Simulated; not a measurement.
# Lu2Mg2Sr2Ga2H2Si2, PBEsol: a self-consistent calculation at fixed positions

Program: an electronic-structure code (development build), plane waves with its own PAW datasets. The cell is a stack of two films. It was generated, and needn't be a real material.

## Input

Lengths are in Å, energies in eV and positions fractional. Keys for the starting density, mixing and convergence are left out.

```yaml
crystal:
  lattice:
    - [5.008718, -0.076608, 0.020871]
    - [0.059023, -4.047332, -0.038572]
    - [0.053177, 0.127556, 12.513958]
  atoms:
    - { symbol: Lu, position: [0.88182, 0.650633, 0.103918] }
    - { symbol: Lu, position: [0.392629, 0.686229, 0.276775] }
    - { symbol: Mg, position: [0.420102, 0.154599, 0.097587] }
    - { symbol: Mg, position: [0.866988, 0.150825, 0.299488] }
    - { symbol: Sr, position: [0.040223, 0.642972, 0.44885] }
    - { symbol: Sr, position: [0.022534, 0.137952, 0.741491] }
    - { symbol: Ga, position: [0.590666, 0.637569, 0.641529] }
    - { symbol: Ga, position: [0.536401, 0.07542, 0.904212] }
    - { symbol: H, position: [0.917197, 0.592512, 0.627959] }
    - { symbol: H, position: [0.918601, 0.135861, 0.930628] }
    - { symbol: Si, position: [0.466273, 0.190898, 0.521095] }
    - { symbol: Si, position: [0.463475, 0.642013, 0.829033] }
kpoints:
  mp_grid: { grid: [4, 5, 2], shift: [0.5, 0.0, 0.5] }
magnetization:
  spin_polarized: false
scf:
  occupations: { method: fermi_dirac, width: 0.1081 }
  lower_state_search: "off"
hamiltonian:
  pseudopotentials: { kind: paw }
  xc: pbesol
basis:
  ecutwfc: 420
```

## Result

- Free energy: -48790.3572 eV per cell, -4065.8631 eV per atom (its zero depends on the PAW datasets)
- Energy extrapolated to zero smearing: -48790.2737 eV per cell
- Valence electrons: 126
- k-points at the start of the run: 20
- Spin: not polarised

Electrons near each atom are the smooth valence density's integral over a sphere (radii in Å: Lu 1.40, Mg 1.40, Sr 1.40, Ga 1.40, H 0.66, Si 1.40). The spheres may overlap, only waves up to 11 Å⁻¹ are summed, and the values aren't ionic charges.

| Atom | Electrons |
|---|---|
| Lu 1 | 22.76 |
| Lu 2 | 22.94 |
| Mg 3 | 9.11 |
| Mg 4 | 9.08 |
| Sr 5 | 8.25 |
| Sr 6 | 8.11 |
| Ga 7 | 12.26 |
| Ga 8 | 12.45 |
| H 9 | 0.68 |
| H 10 | 0.58 |
| Si 11 | 3.12 |
| Si 12 | 3.65 |

Long-wave Fourier components of the smooth valence density, as its integral over the cell times exp(-iG·r), in electrons:

| h k l | d, Å | Re | Im |
|---|---|---|---|
| 0 0 1 | 12.512 | 11.5 | -25.2 |
| 0 0 2 | 6.256 | -17.6 | -12.5 |
| 1 0 0 | 5.007 | -12.5 | 8.73 |
| 1 0 1 | 4.663 | -7.37 | 4.03 |
| 1 0 -1 | 4.634 | 4.91 | 12.9 |
| 0 0 3 | 4.171 | 7.27 | 1.86 |
| 0 1 0 | 4.045 | -8.09 | 24.0 |
| 1 0 2 | 3.926 | 22.2 | -0.17 |
| 1 0 -2 | 3.892 | -6.22 | 16.6 |
| 0 1 -1 | 3.872 | -9.61 | -16.4 |
| 0 1 1 | 3.827 | 28.0 | 6.00 |
| 0 1 -2 | 3.428 | -12.8 | -26.1 |
| 0 1 2 | 3.367 | 16.0 | 11.0 |
| 1 0 3 | 3.219 | -2.29 | -34.9 |

This state isn't known to be the ground state.
